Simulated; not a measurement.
# CdPtC6N6, r2SCAN: a self-consistent calculation at fixed positions

Program: an electronic-structure code (development build), plane waves with its own PAW datasets. The cell is strained, with displaced atoms. It was generated, and needn't be a real material.

## Input

Lengths are in Å, energies in eV and positions fractional. Keys for the starting density, mixing and convergence are left out.

```yaml
crystal:
  lattice:
    - [-0.04685288, 5.61109356, 5.65267374]
    - [5.51884909, 0.05703447, 5.54878639]
    - [5.57103309, 5.55939021, 0.00485047]
  atoms:
    - { symbol: Cd, position: [0.51686649, 0.49072772, 0.50277898] }
    - { symbol: Pt, position: [0.99535905, 0.98772344, 0.00703404] }
    - { symbol: C, position: [0.20570439, 0.18816516, 0.81152897] }
    - { symbol: C, position: [0.81894238, 0.81841005, 0.18559611] }
    - { symbol: C, position: [0.79745879, 0.19443494, 0.17423588] }
    - { symbol: C, position: [0.1869932, 0.80851728, 0.81684903] }
    - { symbol: C, position: [0.19081518, 0.81952586, 0.17068385] }
    - { symbol: C, position: [0.8137863, 0.18407383, 0.81444899] }
    - { symbol: "N", position: [0.26885011, 0.29848913, 0.7244274] }
    - { symbol: "N", position: [0.69925667, 0.71916947, 0.28247744] }
    - { symbol: "N", position: [0.70071365, 0.30116545, 0.2847534] }
    - { symbol: "N", position: [0.26843193, 0.71362426, 0.72971574] }
    - { symbol: "N", position: [0.28416563, 0.71699934, 0.26140953] }
    - { symbol: "N", position: [0.71415265, 0.29242852, 0.70111966] }
kpoints:
  mp_grid: { grid: [3, 3, 3], shift: [0.0, 0.0, 0.0] }
magnetization:
  spin_polarized: false
scf:
  occupations: { method: fermi_dirac, width: 0.0747 }
  lower_state_search: "off"
hamiltonian:
  pseudopotentials: { kind: paw }
  xc: r2scan
basis:
  ecutwfc: 500
```

## Result

- Free energy: -24612.5015 eV per cell, -1758.0358 eV per atom (its zero depends on the PAW datasets)
- Energy extrapolated to zero smearing: -24612.5015 eV per cell
- Valence electrons: 92
- k-points at the start of the run: 14
- Spin: not polarised

Electrons near each atom are the smooth valence density's integral over a sphere (radii in Å: Cd 1.40, Pt 1.40, C 1.06, N 1.02). The spheres may overlap, only waves up to 11 Å⁻¹ are summed, and the values aren't ionic charges.

| Atom | Electrons |
|---|---|
| Cd 1 | 18.54 |
| Pt 2 | 17.54 |
| C 3 | 5.30 |
| C 4 | 4.43 |
| C 5 | 4.40 |
| C 6 | 5.26 |
| C 7 | 5.26 |
| C 8 | 4.51 |
| N 9 | 5.79 |
| N 10 | 5.13 |
| N 11 | 5.19 |
| N 12 | 5.70 |
| N 13 | 5.66 |
| N 14 | 5.28 |

Long-wave Fourier components of the smooth valence density, as its integral over the cell times exp(-iG·r), in electrons:

| h k l | d, Å | Re | Im |
|---|---|---|---|
| 1 0 0 | 6.514 | -0.64 | 1.70 |
| 1 1 1 | 6.442 | -0.18 | 1.89 |
| 0 0 1 | 6.434 | 1.52 | -0.21 |
| 0 1 0 | 6.355 | -1.14 | 0.42 |
| 1 1 0 | 5.597 | 50.9 | 1.21 |
| 0 1 1 | 5.568 | 51.0 | 2.12 |
| 1 0 1 | 5.556 | 50.8 | -2.27 |
| 1 0 -1 | 3.983 | 19.4 | -3.39 |
| 2 1 1 | 3.982 | 19.4 | -0.94 |
| 1 1 2 | 3.935 | 20.3 | -3.34 |
| 1 -1 0 | 3.930 | 19.5 | -3.72 |
| 1 2 1 | 3.913 | 20.3 | 3.01 |
| 0 1 -1 | 3.905 | 19.9 | 4.19 |
| 2 1 0 | 3.406 | -1.49 | 5.09 |

This state isn't known to be the ground state.
